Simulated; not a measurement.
# Si2Ho2Pt2, PBE +U: a self-consistent calculation at fixed positions

Program: an electronic-structure code (development build), plane waves with its own PAW datasets. The cell is a known structure type with other elements put in, at an estimated volume. It was generated, and needn't be a real material.

## Input

Lengths are in Å, energies in eV and positions fractional. Keys for the starting density, mixing and convergence are left out.

```yaml
crystal:
  lattice:
    - [4.137604, 0.0, 0.0]
    - [0.0, 4.137604, 0.0]
    - [0.0, 0.0, 6.954633]
  atoms:
    - { symbol: Si, position: [0.25, 0.25, 0.175] }
    - { symbol: Si, position: [0.75, 0.75, 0.825] }
    - { symbol: Ho, position: [0.25, 0.25, 0.679] }
    - { symbol: Ho, position: [0.75, 0.75, 0.321] }
    - { symbol: Pt, position: [0.75, 0.25, 0.0] }
    - { symbol: Pt, position: [0.25, 0.75, 0.0] }
kpoints:
  mp_grid: { grid: [4, 4, 3], shift: [0.0, 0.0, 0.0] }
magnetization:
  spin_polarized: false
scf:
  occupations: { method: fermi_dirac, width: 0.0691 }
hamiltonian:
  pseudopotentials: { kind: paw }
  xc: pbe
  hubbard: { projectors: atomic, sites: [{ species: Ho, l: f, u_eff: 4.01 }] }
basis:
  ecutwfc: 420
```

## Result

- Free energy: -48951.9074 eV per cell, -8158.6512 eV per atom (its zero depends on the PAW datasets)
- Energy extrapolated to zero smearing: -48951.8033 eV per cell
- Valence electrons: 86
- k-points at the start of the run: 26 (the crystal's symmetry wasn't imposed)
- Spin: not polarised

Electrons near each atom are the smooth valence density's integral over a sphere (radii in Å: Si 1.40, Ho 1.40, Pt 1.40). The spheres may overlap, only waves up to 11 Å⁻¹ are summed, and the values aren't ionic charges.

| Atom | Electrons |
|---|---|
| Si 1 | 3.90 |
| Si 2 | 3.90 |
| Ho 3 | 18.94 |
| Ho 4 | 18.94 |
| Pt 5 | 17.42 |
| Pt 6 | 17.42 |

Eigenvalues of the Hubbard occupation matrices (for one spin):

- Ho 3 4f: 0.01 0.31 1.00 1.00 1.00 1.00 1.00
- Ho 4 4f: 0.01 0.31 1.00 1.00 1.00 1.00 1.00

Long-wave Fourier components of the smooth valence density, as its integral over the cell times exp(-iG·r), in electrons:

| h k l | d, Å | Re | Im |
|---|---|---|---|
| 0 0 1 | 6.955 | 19.1 | 0.00 |
| 0 1 1 | 3.556 | 24.2 | 0.00 |
| 0 1 -1 | 3.556 | -24.2 | 0.00 |
| 1 0 1 | 3.556 | 24.2 | 0.00 |
| 1 0 -1 | 3.556 | -24.2 | 0.00 |
| 0 0 2 | 3.477 | 3.63 | 0.00 |
| 1 1 0 | 2.926 | -7.41 | 0.00 |
| 1 -1 0 | 2.926 | 7.41 | 0.00 |
| 1 1 1 | 2.697 | 29.7 | 0.00 |
| 1 1 -1 | 2.697 | 29.7 | 0.00 |
| 1 -1 1 | 2.697 | -29.7 | 0.00 |
| 1 -1 -1 | 2.697 | -29.7 | 0.00 |
| 0 1 2 | 2.662 | -20.4 | 0.00 |
| 0 1 -2 | 2.662 | 20.4 | 0.00 |

A later search on this cell and these settings reached a state 1.7 meV per atom lower, so the state above isn't the ground state.
